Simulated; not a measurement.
# GeMnF6, BLYP with spin-orbit coupling: a self-consistent calculation at fixed positions

Program: an electronic-structure code (development build), plane waves with its own PAW datasets. The cell is a known structure type with other elements put in, then strained and with its atoms displaced. It was generated, and needn't be a real material.

## Input

Lengths are in Å, energies in eV and positions fractional. Keys for the starting density, mixing and convergence are left out.

```yaml
crystal:
  lattice:
    - [2.66091, 4.480238, -0.130692]
    - [-2.66163, 4.480653, 0.061976]
    - [-0.16757, -3.021518, 4.446563]
  atoms:
    - { symbol: Ge, position: [0.905436, 0.069307, 0.999458] }
    - { symbol: Mn, position: [0.481598, 0.497909, 0.480413], spin: 4.5, spin_axis: [0.23786, 0.78619, -0.57038] }
    - { symbol: F, position: [0.378933, 0.760063, 0.202539] }
    - { symbol: F, position: [0.995701, 0.463496, 0.252427] }
    - { symbol: F, position: [0.813597, 0.959582, 0.229924] }
    - { symbol: F, position: [0.644824, 0.168482, 0.724017] }
    - { symbol: F, position: [0.979547, 0.554256, 0.771248] }
    - { symbol: F, position: [0.170395, 0.979534, 0.774903] }
kpoints:
  mp_grid: { grid: [4, 4, 4], shift: [0.0, 0.5, 0.0] }
magnetization:
  noncollinear: true
  spin_orbit: true
scf:
  occupations: { method: fermi_dirac }
hamiltonian:
  pseudopotentials: { kind: paw_fr }
  xc: blyp
basis:
  ecutwfc: 420
```

## Result

- Free energy: -13074.0078 eV per cell, -1634.2510 eV per atom (its zero depends on the PAW datasets)
- Energy extrapolated to zero smearing: -13074.0074 eV per cell
- Valence electrons: 71
- k-points at the start of the run: 64
- Spin: spinor wavefunctions
- Total spin moment of the cell: about (1.2, 3.9, -2.9) μB

Electrons near each atom are the smooth valence density's integral over a sphere (radii in Å: Ge 1.40, Mn 1.40, F 0.96). The spheres may overlap, only waves up to 11 Å⁻¹ are summed, and the values aren't ionic charges. The spin moments are the program's own, under a smooth weight round each atom that overlaps its neighbours', so an atom can show some of a neighbour's spin and they needn't add up to the total.

| Atom | Electrons | Spin moment (x, y, z), μB |
|---|---|---|
| Ge 1 | 14.72 | 0.00, 0.01, -0.01 |
| Mn 2 | 13.57 | 1.02, 3.38, -2.45 |
| F 3 | 6.64 | 0.03, 0.11, -0.08 |
| F 4 | 6.65 | 0.02, 0.08, -0.06 |
| F 5 | 6.62 | 0.01, 0.03, -0.02 |
| F 6 | 6.98 | 0.02, 0.08, -0.06 |
| F 7 | 6.62 | 0.02, 0.07, -0.05 |
| F 8 | 6.66 | 0.01, 0.04, -0.03 |

Long-wave Fourier components of the smooth valence density, as its integral over the cell times exp(-iG·r), in electrons:

| h k l | d, Å | Re | Im |
|---|---|---|---|
| 0 0 1 | 4.414 | 2.44 | -1.27 |
| 0 1 0 | 4.397 | 1.65 | -0.78 |
| 1 1 -1 | 4.264 | 1.58 | -1.71 |
| 1 0 0 | 4.225 | 6.83 | 6.42 |
| 1 0 -1 | 3.892 | 19.5 | 2.55 |
| 1 1 0 | 3.684 | 20.2 | 4.65 |
| 0 1 -1 | 3.667 | 12.9 | -5.23 |
| 0 1 1 | 2.755 | 25.6 | 2.85 |
| 1 1 -2 | 2.683 | 18.2 | 1.45 |
| 1 -1 0 | 2.656 | 0.67 | 9.29 |
| 1 2 -1 | 2.604 | 3.34 | -6.57 |
| 2 1 -1 | 2.602 | 6.51 | 5.22 |
| 1 0 1 | 2.594 | 18.1 | 6.30 |
| 1 0 -2 | 2.366 | -11.0 | -0.40 |

This state isn't known to be the ground state.
